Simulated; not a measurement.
# O4Cu2Sr2, r2SCAN +U: a self-consistent calculation at fixed positions

Program: an electronic-structure code (development build), plane waves with its own PAW datasets. The cell matches entry 1525982 of the Crystallography Open Database, at 1.011 times its volume per atom.

## Input

Lengths are in Å, energies in eV and positions fractional. Keys for the starting density, mixing and convergence are left out.

```yaml
crystal:
  lattice:
    - [1.79271847, 8.19019394, 0.0]
    - [1.79271847, -8.19019394, 0.0]
    - [0.0, 0.0, -3.89861061]
  atoms:
    - { symbol: O, position: [0.942, 0.058, 0.75] }
    - { symbol: O, position: [0.058, 0.942, 0.25] }
    - { symbol: O, position: [0.181, 0.819, 0.75] }
    - { symbol: O, position: [0.819, 0.181, 0.25] }
    - { symbol: Cu, position: [0.062, 0.938, 0.75], spin: 1.22 }
    - { symbol: Cu, position: [0.938, 0.062, 0.25], spin: 1.22 }
    - { symbol: Sr, position: [0.32, 0.68, 0.75] }
    - { symbol: Sr, position: [0.68, 0.32, 0.25] }
kpoints:
  mp_grid: { grid: [5, 5, 5], shift: [0.0, 0.0, 0.0] }
magnetization:
  spin_polarized: true
scf:
  occupations: { method: fermi_dirac }
  lower_state_search: "off"
hamiltonian:
  pseudopotentials: { kind: paw }
  xc: r2scan
  hubbard:
    projectors: all-electron-ortho-atomic
    sites:
      - { species: Cu, l: d, u_eff: 2.68 }
      - { species: O, l: p, u_eff: 4.86 }
basis:
  ecutwfc: 500
```

## Result

- Free energy: -22645.3256 eV per cell, -2830.6657 eV per atom (its zero depends on the PAW datasets)
- Valence electrons: 82
- Spin: collinear
- Total spin moment of the cell: about 2.0 μB

Electrons near each atom are the smooth valence density's integral over a sphere (radii in Å: O 0.95, Cu 1.40, Sr 1.40). The spheres may overlap, only waves up to 11 Å⁻¹ are summed, and the values aren't ionic charges. The spin moments are the program's own, from other spheres that don't overlap.

| Atom | Electrons | Spin moment, μB |
|---|---|---|
| O 1 | 5.77 | 0.20 |
| O 2 | 5.77 | 0.20 |
| O 3 | 5.78 | 0.08 |
| O 4 | 5.78 | 0.08 |
| Cu 5 | 18.95 | 0.74 |
| Cu 6 | 18.95 | 0.74 |
| Sr 7 | 8.13 | 0.00 |
| Sr 8 | 8.13 | 0.00 |

Long-wave Fourier components of the smooth valence density, as its integral over the cell times exp(-iG·r), in electrons:

| h k l | d, Å | Re | Im |
|---|---|---|---|
| 1 -1 0 | 8.190 | 15.8 | 0.00 |
| 2 -2 0 | 4.095 | -2.51 | 0.00 |
| 1 -1 1 | 3.520 | 14.0 | 0.00 |
| 1 -1 -1 | 3.520 | -14.0 | 0.00 |
| 0 1 0 | 3.502 | 37.2 | 0.00 |
| 1 0 0 | 3.502 | 37.2 | 0.00 |
| 1 -2 0 | 2.997 | 15.5 | 0.00 |
| 2 -1 0 | 2.997 | 15.5 | 0.00 |
| 2 -2 1 | 2.824 | 18.9 | 0.00 |
| 2 -2 -1 | 2.824 | -18.9 | 0.00 |
| 3 -3 0 | 2.730 | -9.34 | 0.00 |
| 0 1 1 | 2.606 | -22.0 | 0.00 |
| 0 1 -1 | 2.606 | 22.0 | 0.00 |
| 1 0 1 | 2.606 | 22.0 | 0.00 |

This state isn't known to be the ground state.
